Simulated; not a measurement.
# BO, a composed functional: a self-consistent calculation at fixed positions

Program: an electronic-structure code (development build), plane waves with its own PAW datasets. The system is an isolated atom, molecule or cluster in a periodic box.

## Input

Lengths are in Å, energies in eV and positions fractional. Keys for the starting density, mixing and convergence are left out.

```yaml
crystal:
  lattice:
    - [9.23494, 0.0, 0.0]
    - [0.0, 9.23494, 0.0]
    - [0.0, 0.0, 9.23494]
  atoms:
    - { symbol: B, position: [0.5, 0.5, 0.4302322], spin: -0.37 }
    - { symbol: O, position: [0.5, 0.5, 0.5697678], spin: -0.23 }
kpoints:
  mp_grid: { grid: [1, 1, 1], shift: [0.0, 0.0, 0.0] }
magnetization:
  spin_polarized: true
scf:
  occupations: { method: gaussian, width: 0.0139 }
  lower_state_search: "off"
hamiltonian:
  pseudopotentials: { kind: paw }
  xc: { exchange: { pbe: 0.46, slater: 0.54 }, correlation: pbe }
basis:
  ecutwfc: 420
```

## Result

- Free energy: -703.1349 eV per cell, -351.5674 eV per atom (its zero depends on the PAW datasets)
- Valence electrons: 9
- Spin: collinear
- Total spin moment of the cell: about -1.0 μB

Electrons near each atom are the smooth valence density's integral over a sphere (radii in Å: B 1.15, O 0.95). The spheres may overlap, only waves up to 11 Å⁻¹ are summed, and the values aren't ionic charges. The spin moments are the program's own, from other spheres that don't overlap.

| Atom | Electrons | Spin moment, μB |
|---|---|---|
| B 1 | 3.40 | -0.17 |
| O 2 | 5.69 | 0.01 |

Long-wave Fourier components of the smooth valence density, as its integral over the cell times exp(-iG·r), in electrons:

| h k l | d, Å | Re | Im |
|---|---|---|---|
| 0 0 1 | 9.235 | -7.70 | 1.60 |
| 0 1 0 | 9.235 | -8.51 | 0.00 |
| 1 0 0 | 9.235 | -8.51 | 0.00 |
| 0 1 1 | 6.530 | 7.29 | -1.58 |
| 0 1 -1 | 6.530 | 7.29 | 1.58 |
| 1 0 1 | 6.530 | 7.29 | -1.58 |
| 1 0 -1 | 6.530 | 7.29 | 1.58 |
| 1 1 0 | 6.530 | 8.06 | 0.00 |
| 1 -1 0 | 6.530 | 8.06 | 0.00 |
| 1 1 1 | 5.332 | -6.92 | 1.55 |
| 1 1 -1 | 5.332 | -6.92 | -1.55 |
| 1 -1 1 | 5.332 | -6.92 | 1.55 |
| 1 -1 -1 | 5.332 | -6.92 | -1.55 |
| 0 0 2 | 4.617 | 4.68 | -2.83 |

This state isn't known to be the ground state.
